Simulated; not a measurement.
# Ca4Hf4Ge4, r2SCAN: a self-consistent calculation at fixed positions

Program: an electronic-structure code (development build), plane waves with its own PAW datasets. The cell is a known structure type with other elements put in, at an estimated volume. It was generated, and needn't be a real material.

## Input

Lengths are in Å, energies in eV and positions fractional. Keys for the starting density, mixing and convergence are left out.

```yaml
crystal:
  lattice:
    - [7.568717, 0.0, 0.0]
    - [0.0, 4.610731, 0.0]
    - [0.0, 0.0, 8.556264]
  atoms:
    - { symbol: Ca, position: [0.1484, 0.25, 0.0731] }
    - { symbol: Ca, position: [0.3516, 0.75, 0.5731] }
    - { symbol: Ca, position: [0.6484, 0.25, 0.4269] }
    - { symbol: Ca, position: [0.8516, 0.75, 0.9269] }
    - { symbol: Hf, position: [0.0214, 0.25, 0.6785] }
    - { symbol: Hf, position: [0.4786, 0.75, 0.1785] }
    - { symbol: Hf, position: [0.5214, 0.25, 0.8215] }
    - { symbol: Hf, position: [0.9786, 0.75, 0.3215] }
    - { symbol: Ge, position: [0.2655, 0.25, 0.3933] }
    - { symbol: Ge, position: [0.2345, 0.75, 0.8933] }
    - { symbol: Ge, position: [0.7655, 0.25, 0.1067] }
    - { symbol: Ge, position: [0.7345, 0.75, 0.6067] }
kpoints:
  mp_grid: { grid: [3, 4, 2], shift: [0.5, 0.0, 0.5] }
magnetization:
  spin_polarized: false
scf:
  occupations: { method: gaussian, width: 0.089 }
  lower_state_search: "off"
hamiltonian:
  pseudopotentials: { kind: paw }
  xc: r2scan
basis:
  ecutwfc: 500
```

## Result

- Free energy: -87430.0395 eV per cell, -7285.8366 eV per atom (its zero depends on the PAW datasets)
- Energy extrapolated to zero smearing: -87430.0231 eV per cell
- Valence electrons: 200
- k-points at the start of the run: 6
- Spin: not polarised

Electrons near each atom are the smooth valence density's integral over a sphere (radii in Å: Ca 1.40, Hf 1.40, Ge 1.40). The spheres may overlap, only waves up to 11 Å⁻¹ are summed, and the values aren't ionic charges.

| Atom | Electrons |
|---|---|
| Ca 1 | 8.58 |
| Ca 2 | 8.58 |
| Ca 3 | 8.58 |
| Ca 4 | 8.58 |
| Hf 5 | 23.62 |
| Hf 6 | 23.62 |
| Hf 7 | 23.62 |
| Hf 8 | 23.62 |
| Ge 9 | 12.96 |
| Ge 10 | 12.96 |
| Ge 11 | 12.96 |
| Ge 12 | 12.96 |

Long-wave Fourier components of the smooth valence density, as its integral over the cell times exp(-iG·r), in electrons:

| h k l | d, Å | Re | Im |
|---|---|---|---|
| 1 0 1 | 5.669 | -18.0 | 0.00 |
| 1 0 -1 | 5.669 | -18.0 | 0.00 |
| 0 0 2 | 4.278 | -23.6 | 0.00 |
| 0 1 1 | 4.059 | 32.8 | 0.00 |
| 0 1 -1 | 4.059 | -32.8 | 0.00 |
| 2 0 0 | 3.784 | 25.2 | 0.00 |
| 1 0 2 | 3.724 | 17.0 | 0.00 |
| 1 0 -2 | 3.724 | -17.0 | 0.00 |
| 1 1 1 | 3.577 | 19.3 | 0.00 |
| 1 1 -1 | 3.577 | 19.3 | 0.00 |
| 1 -1 1 | 3.577 | -19.3 | 0.00 |
| 1 -1 -1 | 3.577 | -19.3 | 0.00 |
| 2 0 1 | 3.461 | 12.3 | 0.00 |
| 2 0 -1 | 3.461 | -12.3 | 0.00 |

This state isn't known to be the ground state.
